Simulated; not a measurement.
# Ga4Cs2As4, PBE: a self-consistent calculation at fixed positions

Program: an electronic-structure code (development build), plane waves with its own PAW datasets. The cell is a known structure type with other elements put in, at an estimated volume. It was generated, and needn't be a real material.

## Input

Lengths are in Å, energies in eV and positions fractional. Keys for the starting density, mixing and convergence are left out.

```yaml
crystal:
  lattice:
    - [2.071679, 3.588251, 0.0]
    - [-2.071679, 3.588251, 0.0]
    - [0.0, 0.0, 17.771829]
  atoms:
    - { symbol: Ga, position: [0.33333, 0.33334, 0.1736] }
    - { symbol: Ga, position: [0.66667, 0.66666, 0.6736] }
    - { symbol: Ga, position: [0.33333, 0.33334, 0.3264] }
    - { symbol: Ga, position: [0.66667, 0.66666, 0.8264] }
    - { symbol: Cs, position: [0.0, 0.0, 0.0] }
    - { symbol: Cs, position: [0.0, 0.0, 0.5] }
    - { symbol: As, position: [0.33333, 0.33334, 0.60916] }
    - { symbol: As, position: [0.66667, 0.66666, 0.10916] }
    - { symbol: As, position: [0.33333, 0.33334, 0.89084] }
    - { symbol: As, position: [0.66667, 0.66666, 0.39084] }
kpoints:
  mp_grid: { grid: [5, 5, 1], shift: [0.0, 0.0, 0.5] }
magnetization:
  spin_polarized: false
scf:
  occupations: { method: gaussian, width: 0.0144 }
  lower_state_search: "off"
hamiltonian:
  pseudopotentials: { kind: paw }
  xc: pbe
basis:
  ecutwfc: 420
```

## Result

- Free energy: -45897.3406 eV per cell, -4589.7341 eV per atom (its zero depends on the PAW datasets)
- Energy extrapolated to zero smearing: -45897.3385 eV per cell
- Valence electrons: 130
- k-points at the start of the run: 5
- Spin: not polarised

Electrons near each atom are the smooth valence density's integral over a sphere (radii in Å: Ga 1.40, Cs 1.40, As 1.40). The spheres may overlap, only waves up to 11 Å⁻¹ are summed, and the values aren't ionic charges.

| Atom | Electrons |
|---|---|
| Ga 1 | 11.85 |
| Ga 2 | 11.85 |
| Ga 3 | 11.85 |
| Ga 4 | 11.85 |
| Cs 5 | 6.80 |
| Cs 6 | 6.80 |
| As 7 | 14.07 |
| As 8 | 14.07 |
| As 9 | 14.07 |
| As 10 | 14.07 |

Long-wave Fourier components of the smooth valence density, as its integral over the cell times exp(-iG·r), in electrons:

| h k l | d, Å | Re | Im |
|---|---|---|---|
| 0 0 2 | 8.886 | -1.50 | 0.00 |
| 0 0 4 | 4.443 | -49.5 | 0.00 |
| 1 1 0 | 3.588 | -34.1 | 0.00 |
| 0 1 0 | 3.588 | -34.1 | 0.00 |
| 1 0 0 | 3.588 | -34.1 | 0.00 |
| 0 1 1 | 3.517 | -5.72 | 0.00 |
| 0 1 -1 | 3.517 | 5.72 | 0.00 |
| 1 0 1 | 3.517 | -5.72 | 0.00 |
| 1 0 -1 | 3.517 | 5.72 | 0.00 |
| 1 1 1 | 3.517 | 5.72 | 0.00 |
| 1 1 -1 | 3.517 | -5.72 | 0.00 |
| 1 1 2 | 3.327 | 13.9 | 0.00 |
| 1 1 -2 | 3.327 | 13.9 | 0.00 |
| 0 1 2 | 3.327 | 13.9 | 0.00 |

This state isn't known to be the ground state.
